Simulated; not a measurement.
# W2Cu2O8, PBE +U: a self-consistent calculation at fixed positions

Program: an electronic-structure code (development build), plane waves with its own PAW datasets. The cell matches entry 4000808 of the Crystallography Open Database, at 1.002 times its volume per atom.

## Input

Lengths are in Å, energies in eV and positions fractional. Keys for the starting density, mixing and convergence are left out.

```yaml
crystal:
  lattice:
    - [4.69866923, 0.0, 0.0]
    - [0.71837098, 5.79218317, 0.0]
    - [-0.20349891, -0.11549019, 4.8741963]
  atoms:
    - { symbol: W, position: [0.02109, 0.17346, 0.25401] }
    - { symbol: W, position: [0.97891, 0.82654, 0.74599] }
    - { symbol: Cu, position: [0.4956, 0.6596, 0.2456] }
    - { symbol: Cu, position: [0.5044, 0.3404, 0.7544] }
    - { symbol: O, position: [0.251, 0.3543, 0.426] }
    - { symbol: O, position: [0.749, 0.6457, 0.574] }
    - { symbol: O, position: [0.217, 0.8825, 0.43] }
    - { symbol: O, position: [0.783, 0.1175, 0.57] }
    - { symbol: O, position: [0.734, 0.3803, 0.096] }
    - { symbol: O, position: [0.266, 0.6197, 0.904] }
    - { symbol: O, position: [0.783, 0.9075, 0.053] }
    - { symbol: O, position: [0.217, 0.0925, 0.947] }
kpoints:
  mp_grid: { grid: [4, 3, 4], shift: [0.5, 0.0, 0.0] }
magnetization:
  spin_polarized: true
scf:
  occupations: { method: fermi_dirac }
hamiltonian:
  pseudopotentials: { kind: paw }
  xc: pbe
  hubbard:
    projectors: all-electron-ortho-atomic
    sites: [{ species: W, l: d, u_eff: 1.12 }]
basis:
  ecutwfc: 420
```

## Result

- Free energy: -38555.9888 eV per cell, -3212.9991 eV per atom (its zero depends on the PAW datasets)
- Energy extrapolated to zero smearing: -38555.9694 eV per cell
- Valence electrons: 114
- k-points at the start of the run: 24 (the crystal's symmetry wasn't imposed)
- Spin: collinear
- Total spin moment of the cell: about 0.0 μB

Electrons near each atom are the smooth valence density's integral over a sphere (radii in Å: W 1.40, Cu 1.40, O 0.95). The spheres may overlap, only waves up to 11 Å⁻¹ are summed, and the values aren't ionic charges. The spin moments are the program's own, from other spheres that don't overlap.

| Atom | Electrons | Spin moment, μB |
|---|---|---|
| W 1 | 13.66 | 0.01 |
| W 2 | 13.66 | -0.01 |
| Cu 3 | 18.85 | -0.57 |
| Cu 4 | 18.85 | 0.57 |
| O 5 | 5.78 | 0.04 |
| O 6 | 5.78 | -0.04 |
| O 7 | 5.79 | -0.05 |
| O 8 | 5.79 | 0.05 |
| O 9 | 5.77 | 0.01 |
| O 10 | 5.77 | -0.01 |
| O 11 | 5.78 | 0.00 |
| O 12 | 5.78 | 0.00 |

Long-wave Fourier components of the smooth valence density, as its integral over the cell times exp(-iG·r), in electrons:

| h k l | d, Å | Re | Im |
|---|---|---|---|
| 0 1 0 | 5.791 | -5.61 | 0.00 |
| 0 0 1 | 4.874 | 0.10 | 0.00 |
| 1 0 0 | 4.660 | -9.95 | 0.00 |
| 1 1 0 | 3.868 | 27.9 | 0.00 |
| 0 1 -1 | 3.773 | -8.18 | 0.00 |
| 0 1 1 | 3.686 | 8.22 | 0.00 |
| 1 0 -1 | 3.435 | 0.96 | 0.00 |
| 1 -1 0 | 3.431 | 28.7 | 0.00 |
| 1 0 1 | 3.305 | -4.61 | 0.00 |
| 1 1 -1 | 3.103 | 40.9 | 0.00 |
| 1 1 1 | 2.962 | -34.7 | 0.00 |
| 0 2 0 | 2.895 | -17.2 | 0.00 |
| 1 -1 -1 | 2.825 | -32.6 | 0.00 |
| 1 -1 1 | 2.787 | 31.4 | 0.00 |

This state isn't known to be the ground state.
